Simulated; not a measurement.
# Rh4Ti4As4, PBE: a self-consistent calculation at fixed positions

Program: an electronic-structure code (development build), plane waves with its own PAW datasets. The cell matches entry 1008991 of the Crystallography Open Database, at 0.976 times its volume per atom.

## Input

Lengths are in Å, energies in eV and positions fractional. Keys for the starting density, mixing and convergence are left out.

```yaml
crystal:
  lattice:
    - [6.283818, 0.0, 0.0]
    - [0.0, 3.785767, 0.0]
    - [0.0, 0.0, 7.329467]
  atoms:
    - { symbol: Rh, position: [0.855, 0.25, 0.064] }
    - { symbol: Rh, position: [0.645, 0.75, 0.564] }
    - { symbol: Rh, position: [0.355, 0.25, 0.436] }
    - { symbol: Rh, position: [0.145, 0.75, 0.936] }
    - { symbol: Ti, position: [0.972, 0.25, 0.684] }
    - { symbol: Ti, position: [0.528, 0.75, 0.184] }
    - { symbol: Ti, position: [0.472, 0.25, 0.816] }
    - { symbol: Ti, position: [0.028, 0.75, 0.316] }
    - { symbol: As, position: [0.243, 0.25, 0.122] }
    - { symbol: As, position: [0.257, 0.75, 0.622] }
    - { symbol: As, position: [0.743, 0.25, 0.378] }
    - { symbol: As, position: [0.757, 0.75, 0.878] }
kpoints:
  mp_grid: { grid: [3, 5, 3], shift: [0.0, 0.5, 0.0] }
magnetization:
  spin_polarized: false
scf:
  occupations: { method: fermi_dirac }
  lower_state_search: "off"
hamiltonian:
  pseudopotentials: { kind: paw }
  xc: pbe
basis:
  ecutwfc: 420
```

## Result

- Free energy: -55045.0542 eV per cell, -4587.0878 eV per atom (its zero depends on the PAW datasets)
- Energy extrapolated to zero smearing: -55044.9794 eV per cell
- Valence electrons: 176
- k-points at the start of the run: 12
- Spin: not polarised

Electrons near each atom are the smooth valence density's integral over a sphere (radii in Å: Rh 1.40, Ti 1.40, As 1.40). The spheres may overlap, only waves up to 11 Å⁻¹ are summed, and the values aren't ionic charges.

| Atom | Electrons |
|---|---|
| Rh 1 | 16.71 |
| Rh 2 | 16.71 |
| Rh 3 | 16.71 |
| Rh 4 | 16.71 |
| Ti 5 | 10.97 |
| Ti 6 | 10.97 |
| Ti 7 | 10.97 |
| Ti 8 | 10.97 |
| As 9 | 14.75 |
| As 10 | 14.75 |
| As 11 | 14.75 |
| As 12 | 14.75 |

Long-wave Fourier components of the smooth valence density, as its integral over the cell times exp(-iG·r), in electrons:

| h k l | d, Å | Re | Im |
|---|---|---|---|
| 1 0 1 | 4.771 | 17.9 | 0.00 |
| 1 0 -1 | 4.771 | 17.9 | 0.00 |
| 0 0 2 | 3.665 | 13.4 | 0.00 |
| 0 1 1 | 3.364 | -19.2 | 0.00 |
| 0 1 -1 | 3.364 | 19.2 | 0.00 |
| 1 0 2 | 3.166 | -12.0 | 0.00 |
| 1 0 -2 | 3.166 | 12.0 | 0.00 |
| 2 0 0 | 3.142 | -23.9 | 0.00 |
| 1 1 1 | 2.966 | 0.20 | 0.00 |
| 1 1 -1 | 2.966 | 0.20 | 0.00 |
| 1 -1 1 | 2.966 | -0.20 | 0.00 |
| 1 -1 -1 | 2.966 | -0.20 | 0.00 |
| 2 0 1 | 2.888 | 4.50 | 0.00 |
| 2 0 -1 | 2.888 | -4.50 | 0.00 |

This state isn't known to be the ground state.
